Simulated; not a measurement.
# Rh3LaB2, PBE: a self-consistent calculation at fixed positions

Program: an electronic-structure code (development build), plane waves with its own PAW datasets. The cell is strained, with displaced atoms. It was generated, and needn't be a real material.

## Input

Lengths are in Å, energies in eV and positions fractional. Keys for the starting density, mixing and convergence are left out.

```yaml
crystal:
  lattice:
    - [5.455074, -0.02543, -0.090829]
    - [-2.74956, 4.861769, 0.113017]
    - [-0.052032, 0.044718, 3.192435]
  atoms:
    - { symbol: Rh, position: [0.502328, 0.97416, 0.485777] }
    - { symbol: Rh, position: [0.505472, 0.502342, 0.531225] }
    - { symbol: Rh, position: [0.004654, 0.561588, 0.467355] }
    - { symbol: La, position: [0.988866, 0.038285, 0.010027] }
    - { symbol: B, position: [0.290788, 0.619893, 0.978218] }
    - { symbol: B, position: [0.65221, 0.333643, 0.032732] }
kpoints:
  mp_grid: { grid: [4, 4, 6], shift: [0.0, 0.0, 0.5] }
magnetization:
  spin_polarized: false
scf:
  occupations: { method: fermi_dirac }
  lower_state_search: "off"
hamiltonian:
  pseudopotentials: { kind: paw }
  xc: pbe
basis:
  ecutwfc: 420
```

## Result

- Free energy: -25773.5549 eV per cell, -4295.5925 eV per atom (its zero depends on the PAW datasets)
- Energy extrapolated to zero smearing: -25773.5063 eV per cell
- Valence electrons: 68
- k-points at the start of the run: 48
- Spin: not polarised

Electrons near each atom are the smooth valence density's integral over a sphere (radii in Å: Rh 1.40, La 1.40, B 1.15). The spheres may overlap, only waves up to 11 Å⁻¹ are summed, and the values aren't ionic charges.

| Atom | Electrons |
|---|---|
| Rh 1 | 16.46 |
| Rh 2 | 16.60 |
| Rh 3 | 16.64 |
| La 4 | 8.37 |
| B 5 | 2.94 |
| B 6 | 2.82 |

Long-wave Fourier components of the smooth valence density, as its integral over the cell times exp(-iG·r), in electrons:

| h k l | d, Å | Re | Im |
|---|---|---|---|
| 0 1 0 | 4.848 | -8.94 | 5.68 |
| 1 -1 0 | 4.770 | -8.10 | -0.60 |
| 1 0 0 | 4.735 | -8.74 | 0.45 |
| 0 0 1 | 3.190 | -25.8 | -1.50 |
| 1 -2 0 | 2.791 | -6.96 | 11.7 |
| 1 1 0 | 2.770 | -3.64 | 2.30 |
| 2 -1 0 | 2.726 | -4.32 | -2.77 |
| 1 -1 -1 | 2.705 | 11.9 | -1.68 |
| 0 1 1 | 2.700 | 11.1 | -7.39 |
| 1 0 -1 | 2.664 | 11.6 | 2.95 |
| 0 1 -1 | 2.632 | 9.77 | -4.97 |
| 1 0 1 | 2.628 | 11.9 | -3.21 |
| 1 -1 1 | 2.601 | 9.79 | 6.96 |
| 0 2 0 | 2.424 | 24.8 | -4.74 |

This state isn't known to be the ground state.
